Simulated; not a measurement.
# LaHg, a composed functional +U: a self-consistent calculation at fixed positions

Program: an electronic-structure code (development build), plane waves with its own PAW datasets. The cell is a known structure type with other elements put in, at an estimated volume. It was generated, and needn't be a real material.

## Input

Lengths are in Å, energies in eV and positions fractional. Keys for the starting density, mixing and convergence are left out.

```yaml
crystal:
  lattice:
    - [3.794276, 0.0, 0.0]
    - [0.0, 3.794276, 0.0]
    - [0.0, 0.0, 3.794276]
  atoms:
    - { symbol: La, position: [0.0, 0.0, 0.0] }
    - { symbol: Hg, position: [0.5, 0.5, 0.5] }
kpoints:
  mp_grid: { grid: [5, 5, 5], shift: [0.5, 0.5, 0.5] }
magnetization:
  spin_polarized: false
scf:
  occupations: { method: fermi_dirac }
  lower_state_search: "off"
hamiltonian:
  pseudopotentials: { kind: paw }
  xc: { exchange: r2scan, correlation: pbe }
  hubbard:
    projectors: all-electron-ortho-atomic
    sites: [{ species: Hg, l: d, u_eff: 4.54 }]
basis:
  ecutwfc: 500
```

## Result

- Free energy: -20090.6990 eV per cell, -10045.3495 eV per atom (its zero depends on the PAW datasets)
- Energy extrapolated to zero smearing: -20090.6457 eV per cell
- Valence electrons: 31
- k-points at the start of the run: 10
- Spin: not polarised

Electrons near each atom are the smooth valence density's integral over a sphere (radii in Å: La 1.40, Hg 1.40). The spheres may overlap, only waves up to 11 Å⁻¹ are summed, and the values aren't ionic charges.

| Atom | Electrons |
|---|---|
| La 1 | 8.23 |
| Hg 2 | 18.75 |

Eigenvalues of the Hubbard occupation matrices (for one spin):

- Hg 2 5d: 0.99 0.99 0.99 0.99 0.99

Long-wave Fourier components of the smooth valence density, as its integral over the cell times exp(-iG·r), in electrons:

| h k l | d, Å | Re | Im |
|---|---|---|---|
| 0 0 1 | 3.794 | -9.25 | 0.00 |
| 0 1 0 | 3.794 | -9.25 | 0.00 |
| 1 0 0 | 3.794 | -9.25 | 0.00 |
| 0 1 1 | 2.683 | 14.5 | 0.00 |
| 0 1 -1 | 2.683 | 14.5 | 0.00 |
| 1 0 1 | 2.683 | 14.5 | 0.00 |
| 1 0 -1 | 2.683 | 14.5 | 0.00 |
| 1 1 0 | 2.683 | 14.5 | 0.00 |
| 1 -1 0 | 2.683 | 14.5 | 0.00 |
| 1 1 1 | 2.191 | -6.83 | 0.00 |
| 1 1 -1 | 2.191 | -6.83 | 0.00 |
| 1 -1 1 | 2.191 | -6.83 | 0.00 |
| 1 -1 -1 | 2.191 | -6.83 | 0.00 |
| 0 0 2 | 1.897 | 8.22 | 0.00 |

This state isn't known to be the ground state.
